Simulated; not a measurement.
# Os4Si4Sm2, PBE: a self-consistent calculation at fixed positions

Program: an electronic-structure code (development build), plane waves with its own PAW datasets. The cell matches entry 1538223 of the Crystallography Open Database, at 1.008 times its volume per atom.

## Input

Lengths are in Å, energies in eV and positions fractional. Keys for the starting density, mixing and convergence are left out.

```yaml
crystal:
  lattice:
    - [0.0, 4.16017946, 0.0]
    - [2.08008973, -2.08008973, 4.91931947]
    - [-4.16017946, 0.0, 9.83863893]
  atoms:
    - { symbol: Os, position: [0.125, 0.25, 0.625] }
    - { symbol: Os, position: [0.625, 0.25, 0.125] }
    - { symbol: Os, position: [0.375, 0.75, 0.875] }
    - { symbol: Os, position: [0.875, 0.75, 0.375] }
    - { symbol: Si, position: [0.1875, 0.375, 0.1875] }
    - { symbol: Si, position: [0.6875, 0.375, 0.6875] }
    - { symbol: Si, position: [0.3125, 0.625, 0.3125] }
    - { symbol: Si, position: [0.8125, 0.625, 0.8125] }
    - { symbol: Sm, position: [0.0, 0.0, 0.0] }
    - { symbol: Sm, position: [0.5, 0.0, 0.5] }
kpoints:
  mp_grid: { grid: [5, 5, 3], shift: [0.0, 0.5, 0.0] }
magnetization:
  spin_polarized: true
scf:
  occupations: { method: fermi_dirac }
hamiltonian:
  pseudopotentials: { kind: paw }
  xc: pbe
basis:
  ecutwfc: 420
```

## Result

- Free energy: -64576.6193 eV per cell, -6457.6619 eV per atom (its zero depends on the PAW datasets)
- Energy extrapolated to zero smearing: -64576.3243 eV per cell
- Valence electrons: 112
- k-points at the start of the run: 24
- Spin: collinear
- Total spin moment of the cell: about 11.2 μB

Electrons near each atom are the smooth valence density's integral over a sphere (radii in Å: Os 1.40, Si 1.40, Sm 1.40). The spheres may overlap, only waves up to 11 Å⁻¹ are summed, and the values aren't ionic charges. The spin moments are the program's own, from other spheres that don't overlap.

| Atom | Electrons | Spin moment, μB |
|---|---|---|
| Os 1 | 15.08 | -0.05 |
| Os 2 | 15.08 | -0.05 |
| Os 3 | 15.08 | -0.05 |
| Os 4 | 15.08 | -0.05 |
| Si 5 | 4.05 | 0.00 |
| Si 6 | 4.05 | 0.00 |
| Si 7 | 4.05 | 0.00 |
| Si 8 | 4.05 | 0.00 |
| Sm 9 | 13.77 | 5.48 |
| Sm 10 | 13.77 | 5.48 |

Long-wave Fourier components of the smooth valence density, as its integral over the cell times exp(-iG·r), in electrons:

| h k l | d, Å | Re | Im |
|---|---|---|---|
| 0 1 2 | 4.919 | -26.8 | 0.00 |
| 0 1 0 | 3.832 | 16.1 | 0.00 |
| 1 0 1 | 3.832 | 16.1 | 0.00 |
| 1 -1 -1 | 3.832 | 16.1 | 0.00 |
| 0 0 2 | 3.832 | 16.1 | 0.00 |
| 1 0 -1 | 2.942 | -14.5 | 0.00 |
| 1 -1 1 | 2.942 | -14.5 | 0.00 |
| 0 2 2 | 2.575 | 16.6 | 0.00 |
| 1 1 3 | 2.575 | 16.6 | 0.00 |
| 1 -2 -3 | 2.575 | 16.6 | 0.00 |
| 0 1 4 | 2.575 | 16.6 | 0.00 |
| 1 1 1 | 2.525 | 43.9 | 0.00 |
| 1 -2 -1 | 2.525 | 43.9 | 0.00 |
| 1 0 3 | 2.525 | 43.9 | 0.00 |

This state isn't known to be the ground state. An open f shell has many self-consistent states, and a run often ends in a higher one.
